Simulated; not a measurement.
# CaVC2N6, a composed functional: a self-consistent calculation at fixed positions

Program: an electronic-structure code (development build), plane waves with its own PAW datasets. The cell is a known structure type with other elements put in, at an estimated volume. It was generated, and needn't be a real material.

## Input

Lengths are in Å, energies in eV and positions fractional. Keys for the starting density, mixing and convergence are left out.

```yaml
crystal:
  lattice:
    - [4.85586505, 0.0, 0.0]
    - [-2.42793253, 4.20530522, 0.0]
    - [-2.42793253, 1.40176506, 5.38833406]
  atoms:
    - { symbol: Ca, position: [0.0, 0.0, 0.0] }
    - { symbol: V, position: [0.5, 0.5, 0.5] }
    - { symbol: C, position: [0.24289, 0.75711, 0.72867] }
    - { symbol: C, position: [0.75711, 0.24289, 0.27133] }
    - { symbol: "N", position: [0.49193, 0.72067, 0.73179] }
    - { symbol: "N", position: [0.27933, 0.03947, 0.73179] }
    - { symbol: "N", position: [0.96053, 0.50807, 0.73179] }
    - { symbol: "N", position: [0.50807, 0.27933, 0.26821] }
    - { symbol: "N", position: [0.72067, 0.96053, 0.26821] }
    - { symbol: "N", position: [0.03947, 0.49193, 0.26821] }
kpoints:
  mp_grid: { grid: [5, 5, 4], shift: [0.5, 0.5, 0.5] }
magnetization:
  spin_polarized: false
scf:
  occupations: { method: fermi_dirac }
  lower_state_search: "off"
hamiltonian:
  pseudopotentials: { kind: paw }
  xc: { exchange: r2scan, correlation: pbesol }
basis:
  ecutwfc: 500
```

## Result

- Free energy: -7564.8999 eV per cell, -756.4900 eV per atom (its zero depends on the PAW datasets)
- Energy extrapolated to zero smearing: -7564.8115 eV per cell
- Valence electrons: 61
- k-points at the start of the run: 50
- Spin: not polarised

Electrons near each atom are the smooth valence density's integral over a sphere (radii in Å: Ca 1.40, V 1.40, C 1.06, N 1.02). The spheres may overlap, only waves up to 11 Å⁻¹ are summed, and the values aren't ionic charges.

| Atom | Electrons |
|---|---|
| Ca 1 | 8.57 |
| V 2 | 12.24 |
| C 3 | 5.70 |
| C 4 | 5.70 |
| N 5 | 5.18 |
| N 6 | 5.18 |
| N 7 | 5.18 |
| N 8 | 5.18 |
| N 9 | 5.18 |
| N 10 | 5.18 |

Long-wave Fourier components of the smooth valence density, as its integral over the cell times exp(-iG·r), in electrons:

| h k l | d, Å | Re | Im |
|---|---|---|---|
| 0 0 1 | 5.388 | -6.80 | 0.00 |
| 1 0 0 | 4.070 | -4.27 | 0.00 |
| 1 -1 -1 | 4.070 | -4.27 | 0.00 |
| 0 1 0 | 4.070 | -4.27 | 0.00 |
| 1 0 -1 | 3.731 | 4.88 | 0.00 |
| 1 -1 0 | 3.731 | 4.88 | 0.00 |
| 0 1 1 | 3.731 | 4.88 | 0.00 |
| 1 0 1 | 2.914 | 22.7 | 0.00 |
| 0 1 -1 | 2.914 | 22.7 | 0.00 |
| 1 -1 -2 | 2.914 | 22.7 | 0.00 |
| 0 0 2 | 2.694 | -9.02 | 0.00 |
| 1 0 -2 | 2.563 | 0.78 | 0.00 |
| 1 -1 1 | 2.563 | 0.78 | 0.00 |
| 0 1 2 | 2.563 | 0.78 | 0.00 |

This state isn't known to be the ground state.
